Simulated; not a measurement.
# EuNa3, revPBE: a self-consistent calculation at fixed positions

Program: an electronic-structure code (development build), plane waves with its own PAW datasets. The cell is a known structure type with other elements put in, at an estimated volume. It was generated, and needn't be a real material.

## Input

Lengths are in Å, energies in eV and positions fractional. Keys for the starting density, mixing and convergence are left out.

```yaml
crystal:
  lattice:
    - [4.619582, 0.0, 0.0]
    - [0.0, 4.619582, 0.0]
    - [0.0, 0.0, 4.619582]
  atoms:
    - { symbol: Eu, position: [0.0, 0.0, 0.0] }
    - { symbol: Na, position: [0.0, 0.5, 0.5] }
    - { symbol: Na, position: [0.5, 0.0, 0.5] }
    - { symbol: Na, position: [0.5, 0.5, 0.0] }
kpoints:
  mp_grid: { grid: [4, 4, 4], shift: [0.0, 0.0, 0.0] }
magnetization:
  spin_polarized: false
scf:
  occupations: { method: fermi_dirac, width: 0.0147 }
  lower_state_search: "off"
hamiltonian:
  pseudopotentials: { kind: paw }
  xc: revpbe
basis:
  ecutwfc: 420
```

## Result

- Free energy: -13229.5579 eV per cell, -3307.3895 eV per atom (its zero depends on the PAW datasets)
- Energy extrapolated to zero smearing: -13229.5418 eV per cell
- Valence electrons: 44
- k-points at the start of the run: 10
- Spin: not polarised

Electrons near each atom are the smooth valence density's integral over a sphere (radii in Å: Eu 1.40, Na 1.40). The spheres may overlap, only waves up to 11 Å⁻¹ are summed, and the values aren't ionic charges.

| Atom | Electrons |
|---|---|
| Eu 1 | 14.81 |
| Na 2 | 8.45 |
| Na 3 | 8.45 |
| Na 4 | 8.45 |

Long-wave Fourier components of the smooth valence density, as its integral over the cell times exp(-iG·r), in electrons:

| h k l | d, Å | Re | Im |
|---|---|---|---|
| 0 0 1 | 4.620 | 5.18 | 0.00 |
| 0 1 0 | 4.620 | 5.18 | 0.00 |
| 1 0 0 | 4.620 | 5.18 | 0.00 |
| 0 1 1 | 3.267 | 3.43 | 0.00 |
| 0 1 -1 | 3.267 | 3.43 | 0.00 |
| 1 0 1 | 3.267 | 3.43 | 0.00 |
| 1 0 -1 | 3.267 | 3.43 | 0.00 |
| 1 1 0 | 3.267 | 3.43 | 0.00 |
| 1 -1 0 | 3.267 | 3.43 | 0.00 |
| 1 1 1 | 2.667 | 27.4 | 0.00 |
| 1 1 -1 | 2.667 | 27.4 | 0.00 |
| 1 -1 1 | 2.667 | 27.4 | 0.00 |
| 1 -1 -1 | 2.667 | 27.4 | 0.00 |
| 0 0 2 | 2.310 | 25.0 | 0.00 |

A later search on this cell and these settings reached a state 11 meV per atom lower, so the state above isn't the ground state.
